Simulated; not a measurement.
# V2O2I2, PBE: a self-consistent calculation at fixed positions

Program: an electronic-structure code (development build), plane waves with its own PAW datasets. The cell is a known structure type with other elements put in, then strained and with its atoms displaced. It was generated, and needn't be a real material.

## Input

Lengths are in Å, energies in eV and positions fractional. Keys for the starting density, mixing and convergence are left out.

```yaml
crystal:
  lattice:
    - [3.895655, -0.009955, -0.009513]
    - [-0.009955, 3.955286, -0.037966]
    - [-0.018044, -0.072009, 7.431455]
  atoms:
    - { symbol: V, position: [0.94678, 0.477327, 0.136012] }
    - { symbol: V, position: [0.525855, 0.967186, 0.833516] }
    - { symbol: O, position: [0.963771, 0.993727, 0.994245] }
    - { symbol: O, position: [0.546592, 0.534164, 0.02455] }
    - { symbol: I, position: [0.958271, 0.473854, 0.647575] }
    - { symbol: I, position: [0.471194, 0.995097, 0.362009] }
kpoints:
  mp_grid: { grid: [5, 5, 3], shift: [0.0, 0.5, 0.5] }
magnetization:
  spin_polarized: false
scf:
  occupations: { method: fermi_dirac }
  lower_state_search: "off"
hamiltonian:
  pseudopotentials: { kind: paw }
  xc: pbe
basis:
  ecutwfc: 420
```

## Result

- Free energy: -21983.8466 eV per cell, -3663.9744 eV per atom (its zero depends on the PAW datasets)
- Energy extrapolated to zero smearing: -21983.6312 eV per cell
- Valence electrons: 72
- k-points at the start of the run: 38
- Spin: not polarised

Electrons near each atom are the smooth valence density's integral over a sphere (radii in Å: V 1.40, O 0.95, I 1.40). The spheres may overlap, only waves up to 11 Å⁻¹ are summed, and the values aren't ionic charges.

| Atom | Electrons |
|---|---|
| V 1 | 12.19 |
| V 2 | 11.72 |
| O 3 | 5.55 |
| O 4 | 5.62 |
| I 5 | 15.10 |
| I 6 | 15.09 |

Long-wave Fourier components of the smooth valence density, as its integral over the cell times exp(-iG·r), in electrons:

| h k l | d, Å | Re | Im |
|---|---|---|---|
| 0 0 1 | 7.430 | 5.91 | 1.21 |
| 0 1 0 | 3.955 | 0.23 | 0.28 |
| 1 0 0 | 3.896 | -0.58 | 8.38 |
| 0 0 2 | 3.715 | -1.47 | -1.92 |
| 0 1 -1 | 3.519 | -1.21 | 4.57 |
| 0 1 1 | 3.463 | -2.56 | -0.15 |
| 1 0 -1 | 3.457 | 4.72 | 0.72 |
| 1 0 1 | 3.443 | -0.84 | 8.72 |
| 1 -1 0 | 2.782 | -25.3 | -0.52 |
| 1 1 0 | 2.768 | -24.7 | -10.7 |
| 0 1 -2 | 2.734 | 2.55 | -32.8 |
| 1 0 -2 | 2.695 | -3.60 | 30.2 |
| 0 1 2 | 2.682 | -5.24 | 33.7 |
| 1 0 2 | 2.682 | 7.62 | -28.7 |

This state isn't known to be the ground state.
